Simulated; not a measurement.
# Pt4Zr4Sn4, a composed functional: a self-consistent calculation at fixed positions

Program: an electronic-structure code (development build), plane waves with its own PAW datasets. The cell is a known structure type with other elements put in, then strained and with its atoms displaced. It was generated, and needn't be a real material.

## Input

Lengths are in Å, energies in eV and positions fractional. Keys for the starting density, mixing and convergence are left out.

```yaml
crystal:
  lattice:
    - [6.907464, -0.013949, 0.012292]
    - [-0.008328, 4.106552, 0.030634]
    - [0.01415, 0.059068, 7.97201]
  atoms:
    - { symbol: Pt, position: [0.170895, 0.242381, 0.055189] }
    - { symbol: Pt, position: [0.357823, 0.756816, 0.577309] }
    - { symbol: Pt, position: [0.640949, 0.267872, 0.436656] }
    - { symbol: Pt, position: [0.861228, 0.760593, 0.934863] }
    - { symbol: Zr, position: [0.027939, 0.261107, 0.681511] }
    - { symbol: Zr, position: [0.466223, 0.74166, 0.188494] }
    - { symbol: Zr, position: [0.512369, 0.244233, 0.801423] }
    - { symbol: Zr, position: [0.963815, 0.776456, 0.31856] }
    - { symbol: Sn, position: [0.26113, 0.267811, 0.380782] }
    - { symbol: Sn, position: [0.248252, 0.740685, 0.884768] }
    - { symbol: Sn, position: [0.755795, 0.232449, 0.134441] }
    - { symbol: Sn, position: [0.729464, 0.751968, 0.631725] }
kpoints:
  mp_grid: { grid: [3, 5, 3], shift: [0.0, 0.5, 0.5] }
magnetization:
  spin_polarized: false
scf:
  occupations: { method: fermi_dirac }
  lower_state_search: "off"
hamiltonian:
  pseudopotentials: { kind: paw }
  xc: { exchange: r2scan, correlation: pbe }
basis:
  ecutwfc: 500
```

## Result

- Free energy: -91079.1734 eV per cell, -7589.9311 eV per atom (its zero depends on the PAW datasets)
- Energy extrapolated to zero smearing: -91079.1246 eV per cell
- Valence electrons: 176
- k-points at the start of the run: 23
- Spin: not polarised

Electrons near each atom are the smooth valence density's integral over a sphere (radii in Å: Pt 1.40, Zr 1.40, Sn 1.40). The spheres may overlap, only waves up to 11 Å⁻¹ are summed, and the values aren't ionic charges.

| Atom | Electrons |
|---|---|
| Pt 1 | 17.22 |
| Pt 2 | 17.27 |
| Pt 3 | 17.24 |
| Pt 4 | 17.13 |
| Zr 5 | 9.92 |
| Zr 6 | 9.99 |
| Zr 7 | 10.03 |
| Zr 8 | 9.95 |
| Sn 9 | 12.70 |
| Sn 10 | 12.86 |
| Sn 11 | 12.67 |
| Sn 12 | 12.76 |

Long-wave Fourier components of the smooth valence density, as the integral over the cell of the density times exp(-iG·r), in electrons:

| h k l | d, Å | Re | Im |
|---|---|---|---|
| 0 0 1 | 7.971 | -0.56 | 2.14 |
| 1 0 0 | 6.907 | -4.29 | -2.84 |
| 1 0 1 | 5.229 | 22.7 | -3.60 |
| 1 0 -1 | 5.211 | 19.1 | -2.92 |
| 0 1 0 | 4.106 | 0.77 | 0.06 |
| 0 0 2 | 3.986 | 14.6 | -1.00 |
| 0 1 1 | 3.673 | -17.8 | 1.55 |
| 0 1 -1 | 3.628 | 23.4 | 2.21 |
| 1 -1 0 | 3.536 | 4.12 | 0.47 |
| 1 1 0 | 3.523 | 0.35 | 3.09 |
| 1 0 2 | 3.458 | 6.21 | -0.20 |
| 2 0 0 | 3.454 | -24.5 | 3.65 |
| 1 0 -2 | 3.447 | -2.78 | -7.54 |
| 1 -1 -1 | 3.245 | 9.26 | 1.60 |

This state isn't known to be the ground state.
